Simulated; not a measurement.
# Nd2Be2Si4, PBE: a self-consistent calculation at fixed positions

Program: an electronic-structure code (development build), plane waves with its own PAW datasets. The cell is a known structure type with other elements put in, then strained and with its atoms displaced. It was generated, and needn't be a real material.

## Input

Lengths are in Å, energies in eV and positions fractional. Keys for the starting density, mixing and convergence are left out.

```yaml
crystal:
  lattice:
    - [3.93345, 0.019581, 0.036396]
    - [1.926, -8.194916, -0.033558]
    - [-0.035701, -0.024409, -3.810704]
  atoms:
    - { symbol: Nd, position: [0.103662, 0.786836, 0.761561] }
    - { symbol: Nd, position: [0.892517, 0.203069, 0.257447] }
    - { symbol: Be, position: [0.745091, 0.487729, 0.745874] }
    - { symbol: Be, position: [0.256406, 0.50235, 0.260475] }
    - { symbol: Si, position: [0.445412, 0.080784, 0.758269] }
    - { symbol: Si, position: [0.525584, 0.922483, 0.250343] }
    - { symbol: Si, position: [0.328315, 0.348022, 0.75935] }
    - { symbol: Si, position: [0.681226, 0.641322, 0.251837] }
kpoints:
  mp_grid: { grid: [5, 3, 5], shift: [0.0, 0.0, 0.0] }
magnetization:
  spin_polarized: false
scf:
  occupations: { method: fermi_dirac }
  lower_state_search: "off"
hamiltonian:
  pseudopotentials: { kind: paw }
  xc: pbe
basis:
  ecutwfc: 420
```

## Result

- Free energy: -17391.5020 eV per cell, -2173.9377 eV per atom (its zero depends on the PAW datasets)
- Energy extrapolated to zero smearing: -17391.0380 eV per cell
- Valence electrons: 48
- k-points at the start of the run: 38
- Spin: not polarised

Electrons near each atom are the smooth valence density's integral over a sphere (radii in Å: Nd 1.40, Be 1.31, Si 1.40). The spheres may overlap, only waves up to 11 Å⁻¹ are summed, and the values aren't ionic charges.

| Atom | Electrons |
|---|---|
| Nd 1 | 11.72 |
| Nd 2 | 11.75 |
| Be 3 | 2.17 |
| Be 4 | 2.17 |
| Si 5 | 3.92 |
| Si 6 | 3.83 |
| Si 7 | 3.81 |
| Si 8 | 3.73 |

Long-wave Fourier components of the smooth valence density, as its integral over the cell times exp(-iG·r), in electrons:

| h k l | d, Å | Re | Im |
|---|---|---|---|
| 0 1 0 | 8.204 | 4.95 | -0.11 |
| 0 2 0 | 4.102 | -12.4 | -1.00 |
| 1 0 0 | 3.833 | 8.12 | -0.12 |
| 1 1 0 | 3.816 | 8.55 | 0.30 |
| 0 0 1 | 3.810 | 0.32 | -0.02 |
| 0 1 1 | 3.472 | -10.7 | 0.36 |
| 0 1 -1 | 3.439 | 10.9 | 1.17 |
| 1 -1 0 | 3.208 | -4.82 | -0.27 |
| 1 2 0 | 3.178 | -4.69 | -0.44 |
| 0 2 1 | 2.809 | -6.48 | -0.18 |
| 0 2 -1 | 2.774 | 5.96 | 0.89 |
| 0 3 0 | 2.735 | -7.32 | -0.70 |
| 1 0 -1 | 2.731 | -7.83 | -0.53 |
| 1 1 -1 | 2.717 | 7.66 | 0.77 |

This state isn't known to be the ground state.
